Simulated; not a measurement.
# Gd2S4, PBE: a self-consistent calculation at fixed positions

Program: an electronic-structure code (development build), plane waves with its own PAW datasets. The cell is a slab in vacuum. It was generated, and needn't be a real material.

## Input

Lengths are in Å, energies in eV and positions fractional. Keys for the starting density, mixing and convergence are left out.

```yaml
crystal:
  lattice:
    - [5.565466, 0.0, 0.0]
    - [2.781221, -4.819663, 0.0]
    - [0.0, 0.0, 14.312764]
  atoms:
    - { symbol: Gd, position: [0.020245, 0.050496, 0.046899] }
    - { symbol: Gd, position: [0.445935, 0.341417, 0.141033] }
    - { symbol: S, position: [0.935642, 0.879935, 0.255828] }
    - { symbol: S, position: [0.738715, 0.727231, 0.090219] }
    - { symbol: S, position: [0.398221, 0.946319, 0.265422] }
    - { symbol: S, position: [0.869019, 0.42109, 0.263564] }
kpoints:
  mp_grid: { grid: [4, 4, 1], shift: [0.0, 0.0, 0.0] }
magnetization:
  spin_polarized: false
scf:
  occupations: { method: fermi_dirac }
  lower_state_search: "off"
hamiltonian:
  pseudopotentials: { kind: paw }
  xc: pbe
basis:
  ecutwfc: 420
```

## Result

- Free energy: -22259.6717 eV per cell, -3709.9453 eV per atom (its zero depends on the PAW datasets)
- Energy extrapolated to zero smearing: -22258.8112 eV per cell
- Valence electrons: 60
- k-points at the start of the run: 10
- Spin: not polarised

Electrons near each atom are the smooth valence density's integral over a sphere (radii in Å: Gd 1.40, S 1.32). The spheres may overlap, only waves up to 11 Å⁻¹ are summed, and the values aren't ionic charges.

| Atom | Electrons |
|---|---|
| Gd 1 | 15.80 |
| Gd 2 | 15.79 |
| S 3 | 5.00 |
| S 4 | 5.14 |
| S 5 | 4.99 |
| S 6 | 4.97 |

Long-wave Fourier components of the smooth valence density, as its integral over the cell times exp(-iG·r), in electrons:

| h k l | d, Å | Re | Im |
|---|---|---|---|
| 0 0 1 | 14.313 | 31.1 | -39.1 |
| 0 0 2 | 7.156 | -3.07 | -27.0 |
| 1 0 0 | 4.820 | 3.74 | 0.48 |
| 0 1 0 | 4.820 | 8.55 | -9.34 |
| 1 1 0 | 4.819 | 9.67 | 2.87 |
| 0 0 3 | 4.771 | -1.31 | -9.41 |
| 1 0 1 | 4.568 | 4.91 | 2.01 |
| 1 0 -1 | 4.568 | 3.97 | -3.64 |
| 0 1 1 | 4.568 | 1.32 | -8.88 |
| 0 1 -1 | 4.568 | 12.7 | -6.61 |
| 1 1 1 | 4.567 | 14.9 | 0.40 |
| 1 1 -1 | 4.567 | 6.00 | 4.85 |
| 1 0 2 | 3.998 | 8.14 | 4.35 |
| 1 0 -2 | 3.998 | 11.6 | -5.69 |

This state isn't known to be the ground state.
